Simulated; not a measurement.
# SnCoS4Cu2, r2SCAN +U: a self-consistent calculation at fixed positions

Program: an electronic-structure code (development build), plane waves with its own PAW datasets. The cell is strained, with displaced atoms. It was generated, and needn't be a real material.

## Input

Lengths are in Å, energies in eV and positions fractional. Keys for the starting density, mixing and convergence are left out.

```yaml
crystal:
  lattice:
    - [-0.002172, 5.389533, -0.018263]
    - [5.435904, -0.002172, -0.005067]
    - [2.721932, 2.711939, -5.415627]
  atoms:
    - { symbol: Sn, position: [0.511922, 0.52091, 0.974874] }
    - { symbol: Co, position: [0.991277, 0.995741, 0.021414] }
    - { symbol: S, position: [0.420601, 0.367588, 0.71951] }
    - { symbol: S, position: [0.644746, 0.127821, 0.250498] }
    - { symbol: S, position: [0.865337, 0.894399, 0.736428] }
    - { symbol: S, position: [0.076342, 0.638822, 0.261489] }
    - { symbol: Cu, position: [0.73722, 0.220076, 0.49831] }
    - { symbol: Cu, position: [0.276493, 0.762082, 0.469283] }
kpoints:
  mp_grid: { grid: [4, 4, 4], shift: [0.5, 0.5, 0.0] }
magnetization:
  spin_polarized: true
scf:
  occupations: { method: fermi_dirac }
hamiltonian:
  pseudopotentials: { kind: paw }
  xc: r2scan
  hubbard:
    projectors: atomic
    sites:
      - { species: Co, l: d, u: 4.96, j: 0.56 }
      - { species: Cu, l: d, u: 2.11, j: 0.78 }
basis:
  ecutwfc: 500
```

## Result

- Free energy: -28057.3076 eV per cell, -3507.1634 eV per atom (its zero depends on the PAW datasets)
- Energy extrapolated to zero smearing: -28057.3062 eV per cell
- Valence electrons: 93
- k-points at the start of the run: 32
- Spin: collinear
- Total spin moment of the cell: about 3.0 μB

Electrons near each atom are the smooth valence density's integral over a sphere (radii in Å: Sn 1.40, Co 1.39, S 1.32, Cu 1.40). The spheres may overlap, only waves up to 11 Å⁻¹ are summed, and the values aren't ionic charges. The spin moments are the program's own, from other spheres that don't overlap.

| Atom | Electrons | Spin moment, μB |
|---|---|---|
| Sn 1 | 12.35 | 0.01 |
| Co 2 | 16.42 | 2.48 |
| S 3 | 5.54 | 0.03 |
| S 4 | 5.61 | 0.03 |
| S 5 | 5.59 | 0.03 |
| S 6 | 5.49 | 0.03 |
| Cu 7 | 19.16 | 0.03 |
| Cu 8 | 18.53 | 0.03 |

Long-wave Fourier components of the smooth valence density, as the integral over the cell of the density times exp(-iG·r), in electrons:

| h k l | d, Å | Re | Im |
|---|---|---|---|
| 0 0 1 | 5.404 | -9.74 | -3.85 |
| 0 1 1 | 4.860 | 3.64 | -1.66 |
| 0 1 0 | 4.853 | 9.19 | 1.76 |
| 1 0 1 | 4.836 | 5.42 | -3.84 |
| 1 0 0 | 4.810 | 0.01 | 4.40 |
| 1 -1 0 | 3.829 | -8.51 | 2.55 |
| 1 1 1 | 3.826 | -8.17 | -4.72 |
| 1 1 2 | 3.131 | 50.2 | -6.36 |
| 1 -1 1 | 3.129 | 49.4 | 11.6 |
| 1 -1 -1 | 3.119 | 49.6 | -15.3 |
| 1 1 0 | 3.113 | 50.0 | 10.8 |
| 0 1 2 | 3.006 | 1.48 | -4.67 |
| 1 0 2 | 3.005 | 5.80 | -5.13 |
| 0 1 -1 | 3.000 | -2.02 | 4.53 |

This state isn't known to be the ground state.
